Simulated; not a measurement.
# Y2S6, a composed functional: a self-consistent calculation at fixed positions

Program: an electronic-structure code (development build), plane waves with its own PAW datasets. The cell is a known structure type with other elements put in, at an estimated volume. It was generated, and needn't be a real material.

## Input

Lengths are in Å, energies in eV and positions fractional. Keys for the starting density, mixing and convergence are left out.

```yaml
crystal:
  lattice:
    - [6.151703, 0.0, 0.0]
    - [-3.075852, 5.327534, 0.0]
    - [0.0, -3.551686, 5.720047]
  atoms:
    - { symbol: "Y", position: [0.3333, 0.6666, 0.9999] }
    - { symbol: "Y", position: [0.6667, 0.3334, 0.0001] }
    - { symbol: S, position: [0.7334, 0.1572, 0.2373] }
    - { symbol: S, position: [0.0801, 0.8135, 0.2373] }
    - { symbol: S, position: [0.4238, 0.5039, 0.2373] }
    - { symbol: S, position: [0.2666, 0.8428, 0.7627] }
    - { symbol: S, position: [0.9199, 0.1865, 0.7627] }
    - { symbol: S, position: [0.5762, 0.4961, 0.7627] }
kpoints:
  mp_grid: { grid: [4, 4, 3], shift: [0.0, 0.0, 0.5] }
magnetization:
  spin_polarized: false
scf:
  occupations: { method: gaussian, width: 0.0283 }
  lower_state_search: "off"
hamiltonian:
  pseudopotentials: { kind: paw }
  xc: { exchange: { pbe: 0.44, b88: 0.56 }, correlation: pbe }
total_charge: 1
basis:
  ecutwfc: 420
```

## Result

- Free energy: -13140.7006 eV per cell, -1642.5876 eV per atom (its zero depends on the PAW datasets)
- Energy extrapolated to zero smearing: -13140.6977 eV per cell
- Valence electrons: 57
- k-points at the start of the run: 26
- Spin: not polarised

Electrons near each atom are the smooth valence density's integral over a sphere (radii in Å: Y 1.40, S 1.32). The spheres may overlap, only waves up to 11 Å⁻¹ are summed, and the values aren't ionic charges.

| Atom | Electrons |
|---|---|
| Y 1 | 9.56 |
| Y 2 | 9.56 |
| S 3 | 5.12 |
| S 4 | 5.12 |
| S 5 | 5.12 |
| S 6 | 5.12 |
| S 7 | 5.12 |
| S 8 | 5.12 |

Long-wave Fourier components of the smooth valence density, as its integral over the cell times exp(-iG·r), in electrons:

| h k l | d, Å | Re | Im |
|---|---|---|---|
| 0 0 1 | 5.720 | 19.6 | 0.00 |
| 1 -1 0 | 5.088 | -9.18 | 0.00 |
| 0 1 -1 | 5.088 | -9.18 | 0.00 |
| 1 0 0 | 5.088 | -9.18 | 0.00 |
| 1 0 -1 | 4.526 | -8.13 | 0.00 |
| 1 -1 1 | 4.526 | -8.13 | 0.00 |
| 0 1 0 | 4.526 | -8.13 | 0.00 |
| 1 -1 -1 | 3.341 | -5.73 | 0.00 |
| 0 1 -2 | 3.341 | -5.73 | 0.00 |
| 1 0 1 | 3.341 | -5.73 | 0.00 |
| 2 -1 0 | 3.076 | 3.05 | 0.00 |
| 1 1 -1 | 3.076 | 3.05 | 0.00 |
| 1 -2 1 | 3.076 | 3.04 | 0.00 |
| 1 -1 2 | 2.885 | -4.57 | 0.00 |

This state isn't known to be the ground state.
